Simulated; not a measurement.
# F6AuK, r2SCAN: a self-consistent calculation at fixed positions

Program: an electronic-structure code (development build), plane waves with its own PAW datasets. The cell is a known structure type with other elements put in, then strained and with its atoms displaced. It was generated, and needn't be a real material.

## Input

Lengths are in Å, energies in eV and positions fractional. Keys for the starting density, mixing and convergence are left out.

```yaml
crystal:
  lattice:
    - [3.577011, 2.129799, 2.358075]
    - [-3.605934, 2.190401, 2.348829]
    - [0.038022, -4.416139, 2.437882]
  atoms:
    - { symbol: F, position: [0.275121, 0.285198, 0.92997] }
    - { symbol: F, position: [0.943679, 0.271761, 0.279607] }
    - { symbol: F, position: [0.23563, 0.909293, 0.244055] }
    - { symbol: F, position: [0.732647, 0.742493, 0.093157] }
    - { symbol: F, position: [0.053565, 0.741016, 0.737521] }
    - { symbol: F, position: [0.723513, 0.088384, 0.738967] }
    - { symbol: Au, position: [0.997956, 0.008286, 0.98241] }
    - { symbol: K, position: [0.492504, 0.503038, 0.495748] }
kpoints:
  mp_grid: { grid: [4, 4, 4], shift: [0.0, 0.0, 0.0] }
magnetization:
  spin_polarized: false
scf:
  occupations: { method: tetrahedron }
  lower_state_search: "off"
hamiltonian:
  pseudopotentials: { kind: paw }
  xc: r2scan
basis:
  ecutwfc: 500
```

## Result

- Free energy: -19558.9895 eV per cell, -2444.8737 eV per atom (its zero depends on the PAW datasets)
- Valence electrons: 70
- k-points at the start of the run: 36
- Spin: not polarised

Electrons near each atom are the smooth valence density's integral over a sphere (radii in Å: F 0.96, Au 1.40, K 1.40). The spheres may overlap, only waves up to 11 Å⁻¹ are summed, and the values aren't ionic charges.

| Atom | Electrons |
|---|---|
| F 1 | 6.75 |
| F 2 | 6.77 |
| F 3 | 6.83 |
| F 4 | 6.71 |
| F 5 | 6.92 |
| F 6 | 6.83 |
| Au 7 | 19.98 |
| K 8 | 7.82 |

Long-wave Fourier components of the smooth valence density, as the integral over the cell of the density times exp(-iG·r), in electrons:

| h k l | d, Å | Re | Im |
|---|---|---|---|
| 0 0 1 | 4.902 | 17.4 | 0.67 |
| 0 1 0 | 4.710 | 15.9 | -0.40 |
| 1 0 0 | 4.684 | 17.9 | -0.01 |
| 0 1 -1 | 3.769 | 17.2 | -1.84 |
| 1 0 -1 | 3.714 | 18.3 | -0.91 |
| 1 -1 0 | 3.591 | 18.7 | 0.94 |
| 1 0 1 | 3.132 | 12.3 | -0.74 |
| 0 1 1 | 3.116 | 15.9 | 1.44 |
| 1 1 0 | 3.104 | 14.4 | 1.55 |
| 1 1 -1 | 2.957 | 17.6 | -0.42 |
| 1 -1 1 | 2.916 | 16.8 | -0.18 |
| 1 -1 -1 | 2.878 | 15.1 | 0.22 |
| 0 0 2 | 2.451 | -0.77 | 1.53 |
| 1 1 1 | 2.381 | -21.2 | 1.35 |

This state isn't known to be the ground state.
